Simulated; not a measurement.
# MgSi8C9, PBE: a self-consistent calculation at fixed positions

Program: an electronic-structure code (development build), plane waves with its own PAW datasets. The cell is a slab in vacuum. It was generated, and needn't be a real material.

## Input

Lengths are in Å, energies in eV and positions fractional. Keys for the starting density, mixing and convergence are left out.

```yaml
crystal:
  lattice:
    - [9.34819454, 0.0, 0.0]
    - [-4.67409727, 8.09577395, 0.0]
    - [0.0, 0.0, 12.0]
  atoms:
    - { symbol: Mg, position: [0.0, 0.0, 0.5] }
    - { symbol: Si, position: [0.0, 0.333333333, 0.5] }
    - { symbol: Si, position: [0.0, 0.666666667, 0.5] }
    - { symbol: Si, position: [0.333333333, 0.0, 0.5] }
    - { symbol: Si, position: [0.333333333, 0.333333333, 0.5] }
    - { symbol: Si, position: [0.333333333, 0.666666667, 0.5] }
    - { symbol: Si, position: [0.666666667, 0.0, 0.5] }
    - { symbol: Si, position: [0.666666667, 0.333333333, 0.5] }
    - { symbol: Si, position: [0.666666667, 0.666666667, 0.5] }
    - { symbol: C, position: [0.111111111, 0.222222222, 0.5], spin: 0.3333 }
    - { symbol: C, position: [0.111111111, 0.555555556, 0.5] }
    - { symbol: C, position: [0.111111111, 0.888888889, 0.5], spin: 0.3333 }
    - { symbol: C, position: [0.444444444, 0.222222222, 0.5] }
    - { symbol: C, position: [0.444444444, 0.555555556, 0.5] }
    - { symbol: C, position: [0.444444444, 0.888888889, 0.5] }
    - { symbol: C, position: [0.777777778, 0.222222222, 0.5] }
    - { symbol: C, position: [0.777777778, 0.555555556, 0.5] }
    - { symbol: C, position: [0.777777778, 0.888888889, 0.5], spin: 0.3333 }
kpoints:
  mp_grid: { grid: [3, 3, 1], shift: [0.0, 0.0, 0.0] }
magnetization:
  spin_polarized: true
scf:
  occupations: { method: gaussian, width: 0.0182 }
hamiltonian:
  pseudopotentials: { kind: paw }
  xc: pbe
basis:
  ecutwfc: 420
total_charge: -1
```

## Result

- Free energy: -9258.7146 eV per cell, -514.3730 eV per atom (its zero depends on the PAW datasets)
- Energy extrapolated to zero smearing: -9258.7129 eV per cell
- Valence electrons: 79
- k-points at the start of the run: 3
- Spin: collinear
- Total spin moment of the cell: about 0.5 μB

Electrons near each atom are the smooth valence density's integral over a sphere (radii in Å: Mg 1.40, Si 1.40, C 1.06). The spheres may overlap, only waves up to 11 Å⁻¹ are summed, and the values aren't ionic charges. The spin moments are the program's own, from other spheres that don't overlap.

| Atom | Electrons | Spin moment, μB |
|---|---|---|
| Mg 1 | 10.58 | 0.01 |
| Si 2 | 4.38 | 0.00 |
| Si 3 | 4.38 | 0.00 |
| Si 4 | 4.38 | 0.00 |
| Si 5 | 4.38 | 0.00 |
| Si 6 | 4.36 | 0.00 |
| Si 7 | 4.38 | 0.00 |
| Si 8 | 4.38 | 0.00 |
| Si 9 | 4.38 | 0.00 |
| C 10 | 4.08 | 0.09 |
| C 11 | 4.16 | 0.02 |
| C 12 | 4.08 | 0.09 |
| C 13 | 4.17 | 0.00 |
| C 14 | 4.16 | 0.02 |
| C 15 | 4.16 | 0.02 |
| C 16 | 4.17 | 0.00 |
| C 17 | 4.17 | 0.00 |
| C 18 | 4.08 | 0.09 |

Long-wave Fourier components of the smooth valence density, as its integral over the cell times exp(-iG·r), in electrons:

| h k l | d, Å | Re | Im |
|---|---|---|---|
| 0 0 1 | 12.000 | -74.8 | 0.00 |
| 0 1 0 | 8.096 | 6.19 | 0.04 |
| 1 0 0 | 8.096 | 6.19 | -0.04 |
| 1 -1 0 | 8.096 | 6.19 | 0.04 |
| 0 1 1 | 6.711 | -6.21 | -0.03 |
| 0 1 -1 | 6.711 | -6.21 | -0.03 |
| 1 0 1 | 6.711 | -6.21 | 0.03 |
| 1 0 -1 | 6.711 | -6.21 | 0.03 |
| 1 -1 1 | 6.711 | -6.21 | -0.03 |
| 1 -1 -1 | 6.711 | -6.21 | -0.03 |
| 0 0 2 | 6.000 | 64.1 | 0.00 |
| 0 1 2 | 4.821 | 6.24 | 0.02 |
| 0 1 -2 | 4.821 | 6.24 | 0.02 |
| 1 0 2 | 4.821 | 6.24 | -0.02 |

This state isn't known to be the ground state.
